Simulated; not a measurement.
# Nd2Se4V2O2, a composed functional: a self-consistent calculation at fixed positions

Program: an electronic-structure code (development build), plane waves with its own PAW datasets. The cell is a known structure type with other elements put in, then strained and with its atoms displaced. It was generated, and needn't be a real material.

## Input

Lengths are in Å, energies in eV and positions fractional. Keys for the starting density, mixing and convergence are left out.

```yaml
crystal:
  lattice:
    - [0.002413, 3.887955, 0.007029]
    - [5.8729, -1.940342, 0.000273]
    - [0.02286, -0.015244, -8.319453]
  atoms:
    - { symbol: Nd, position: [0.19953, 0.453973, 0.790891] }
    - { symbol: Nd, position: [0.752721, 0.549068, 0.187062] }
    - { symbol: Se, position: [0.941631, 0.887772, 0.795224] }
    - { symbol: Se, position: [0.070894, 0.116651, 0.21072] }
    - { symbol: Se, position: [0.6629, 0.266898, 0.572326] }
    - { symbol: Se, position: [0.323866, 0.702581, 0.456517] }
    - { symbol: V, position: [0.445085, 0.993768, 0.003724] }
    - { symbol: V, position: [0.929674, 0.984092, 0.498981] }
    - { symbol: O, position: [0.636187, 0.333012, 0.956123] }
    - { symbol: O, position: [0.279944, 0.626138, 0.04076] }
kpoints:
  mp_grid: { grid: [5, 3, 2], shift: [0.0, 0.0, 0.5] }
magnetization:
  spin_polarized: false
scf:
  occupations: { method: fermi_dirac }
  lower_state_search: "off"
hamiltonian:
  pseudopotentials: { kind: paw }
  xc: { exchange: b88, correlation: vwn5 }
basis:
  ecutwfc: 420
```

## Result

- Free energy: -43976.2265 eV per cell, -4397.6226 eV per atom (its zero depends on the PAW datasets)
- Energy extrapolated to zero smearing: -43975.5858 eV per cell
- Valence electrons: 130
- k-points at the start of the run: 15
- Spin: not polarised

Electrons near each atom are the smooth valence density's integral over a sphere (radii in Å: Nd 1.40, Se 1.40, V 1.40, O 0.95). The spheres may overlap, only waves up to 11 Å⁻¹ are summed, and the values aren't ionic charges.

| Atom | Electrons |
|---|---|
| Nd 1 | 11.57 |
| Nd 2 | 11.59 |
| Se 3 | 15.19 |
| Se 4 | 15.18 |
| Se 5 | 15.23 |
| Se 6 | 15.18 |
| V 7 | 12.06 |
| V 8 | 12.17 |
| O 9 | 5.70 |
| O 10 | 5.72 |

Long-wave Fourier components of the smooth valence density, as its integral over the cell times exp(-iG·r), in electrons:

| h k l | d, Å | Re | Im |
|---|---|---|---|
| 0 0 1 | 8.319 | -1.12 | 2.72 |
| 0 1 0 | 5.874 | 10.5 | 0.04 |
| 0 1 1 | 4.803 | -1.85 | -1.11 |
| 0 1 -1 | 4.794 | -1.89 | -1.13 |
| 0 0 2 | 4.160 | 11.5 | -4.81 |
| 1 0 0 | 3.692 | 8.80 | -1.29 |
| 1 -1 0 | 3.690 | 2.21 | 0.51 |
| 0 1 2 | 3.398 | -11.2 | 5.44 |
| 0 1 -2 | 3.391 | 21.7 | 2.29 |
| 1 0 -1 | 3.378 | 1.01 | -6.56 |
| 1 -1 -1 | 3.378 | 1.40 | -4.98 |
| 1 0 1 | 3.372 | -8.28 | -5.24 |
| 1 -1 1 | 3.368 | 2.64 | -12.8 |
| 0 2 0 | 2.937 | 7.93 | -2.40 |

This state isn't known to be the ground state.
